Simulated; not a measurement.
# Pt2K2, r2SCAN: a self-consistent calculation at fixed positions

Program: an electronic-structure code (development build), plane waves with its own PAW datasets. The cell is a known structure type with other elements put in, then strained and with its atoms displaced. It was generated, and needn't be a real material.

## Input

Lengths are in Å, energies in eV and positions fractional. Keys for the starting density, mixing and convergence are left out.

```yaml
crystal:
  lattice:
    - [2.49426, 4.364579, 0.058461]
    - [-2.548455, 4.395868, 0.004785]
    - [0.057529, 0.039136, 5.460569]
  atoms:
    - { symbol: Pt, position: [0.979112, 0.983042, 0.972848] }
    - { symbol: Pt, position: [0.996123, 0.985672, 0.492386] }
    - { symbol: K, position: [0.353454, 0.364043, 0.293976] }
    - { symbol: K, position: [0.689833, 0.684813, 0.781267] }
kpoints:
  mp_grid: { grid: [4, 4, 4], shift: [0.0, 0.5, 0.0] }
magnetization:
  spin_polarized: false
scf:
  occupations: { method: methfessel_paxton, width: 0.0168 }
  lower_state_search: "off"
hamiltonian:
  pseudopotentials: { kind: paw }
  xc: r2scan
basis:
  ecutwfc: 500
```

## Result

- Free energy: -28157.7305 eV per cell, -7039.4326 eV per atom (its zero depends on the PAW datasets)
- Energy extrapolated to zero smearing: -28157.7300 eV per cell
- Valence electrons: 54
- k-points at the start of the run: 32
- Spin: not polarised

Electrons near each atom are the smooth valence density's integral over a sphere (radii in Å: Pt 1.40, K 1.40). The spheres may overlap, only waves up to 11 Å⁻¹ are summed, and the values aren't ionic charges.

| Atom | Electrons |
|---|---|
| Pt 1 | 16.90 |
| Pt 2 | 16.91 |
| K 3 | 7.90 |
| K 4 | 7.92 |

Long-wave Fourier components of the smooth valence density, as its integral over the cell times exp(-iG·r), in electrons:

| h k l | d, Å | Re | Im |
|---|---|---|---|
| 0 0 1 | 5.459 | -0.76 | 2.03 |
| 0 1 0 | 4.394 | 21.3 | 3.86 |
| 1 1 0 | 4.380 | 21.9 | 6.74 |
| 1 0 0 | 4.346 | 21.7 | 3.07 |
| 1 0 1 | 3.443 | -9.50 | 6.25 |
| 0 1 -1 | 3.442 | 9.75 | -0.50 |
| 1 1 1 | 3.441 | 7.95 | -2.16 |
| 0 1 1 | 3.404 | -8.91 | 5.15 |
| 1 1 -1 | 3.392 | -9.64 | 0.47 |
| 1 0 -1 | 3.358 | 9.84 | 0.79 |
| 0 0 2 | 2.730 | 11.4 | 8.53 |
| 1 2 0 | 2.541 | 24.9 | 1.29 |
| 1 -1 0 | 2.521 | 26.2 | -0.23 |
| 2 1 0 | 2.513 | 24.7 | 1.02 |

This state isn't known to be the ground state.
